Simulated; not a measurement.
# HMnNi2, a composed functional: a self-consistent calculation at fixed positions

Program: an electronic-structure code (development build), plane waves with its own PAW datasets. The cell is a known structure type with other elements put in, then strained and with its atoms displaced. It was generated, and needn't be a real material.

## Input

Lengths are in Å, energies in eV and positions fractional. Keys for the starting density, mixing and convergence are left out.

```yaml
crystal:
  lattice:
    - [-0.07862, 2.788179, 2.694892]
    - [2.663347, 0.014801, 2.60147]
    - [2.696091, 2.727502, -0.017942]
  atoms:
    - { symbol: H, position: [0.484334, 0.504553, 0.53929] }
    - { symbol: Mn, position: [0.023342, 0.003768, 0.991874], spin: 4.5 }
    - { symbol: Ni, position: [0.229889, 0.216793, 0.237856], spin: 2.0 }
    - { symbol: Ni, position: [0.748818, 0.798234, 0.764666], spin: 2.0 }
kpoints:
  mp_grid: { grid: [3, 4, 4], shift: [0, 0, 0] }
magnetization:
  spin_polarized: true
scf:
  occupations: { method: fermi_dirac, width: 0.0122 }
hamiltonian:
  pseudopotentials: { kind: paw }
  xc:
    exchange: hjs_pbesol
    correlation: pbesol
    exx: { coeff: 0.181, omega: 0.245 }
basis:
  ecutwfc: 420
```

## Result

The hybrid ran on the mesh above. Its free energy and density were then corrected to a 6×6×6 mesh, by adding the change that a PBEsol run showed between the two meshes.

- Free energy: -15509.0379 eV per cell, -3877.2595 eV per atom (its zero depends on the PAW datasets)
- Valence electrons: 52
- k-points at the start of the run: 26
- Spin: collinear
- Total spin moment of the cell: about 4.4 μB

Electrons near each atom are the smooth valence density's integral over a sphere (radii in Å: H 0.66, Mn 1.40, Ni 1.38). The spheres may overlap, only waves up to 11 Å⁻¹ are summed, and the values aren't ionic charges. The spin moments are the program's own, from other spheres that don't overlap.

| Atom | Electrons | Spin moment, μB |
|---|---|---|
| H 1 | 0.46 | -0.04 |
| Mn 2 | 15.06 | 3.27 |
| Ni 3 | 18.13 | 0.47 |
| Ni 4 | 18.02 | 0.44 |

Long-wave Fourier components of the smooth valence density, as its integral over the cell times exp(-iG·r), in electrons:

| h k l | d, Å | Re | Im |
|---|---|---|---|
| 1 0 0 | 3.217 | 11.8 | -1.53 |
| 0 0 1 | 3.123 | 12.4 | 0.67 |
| 1 1 1 | 3.094 | -0.94 | -1.29 |
| 0 1 0 | 3.070 | 16.9 | -0.56 |
| 1 0 1 | 2.749 | -15.5 | -2.56 |
| 0 1 1 | 2.717 | -14.2 | 1.47 |
| 1 1 0 | 2.655 | -14.4 | -2.07 |
| 1 -1 0 | 1.948 | 27.6 | 1.44 |
| 1 0 -1 | 1.939 | 27.8 | 0.20 |
| 2 1 1 | 1.937 | 25.5 | -0.49 |
| 1 1 2 | 1.917 | 25.3 | -0.53 |
| 0 1 -1 | 1.884 | 27.0 | -1.24 |
| 1 2 1 | 1.861 | 22.7 | -1.60 |
| 2 0 1 | 1.678 | 2.14 | -1.92 |

This state isn't known to be the ground state.
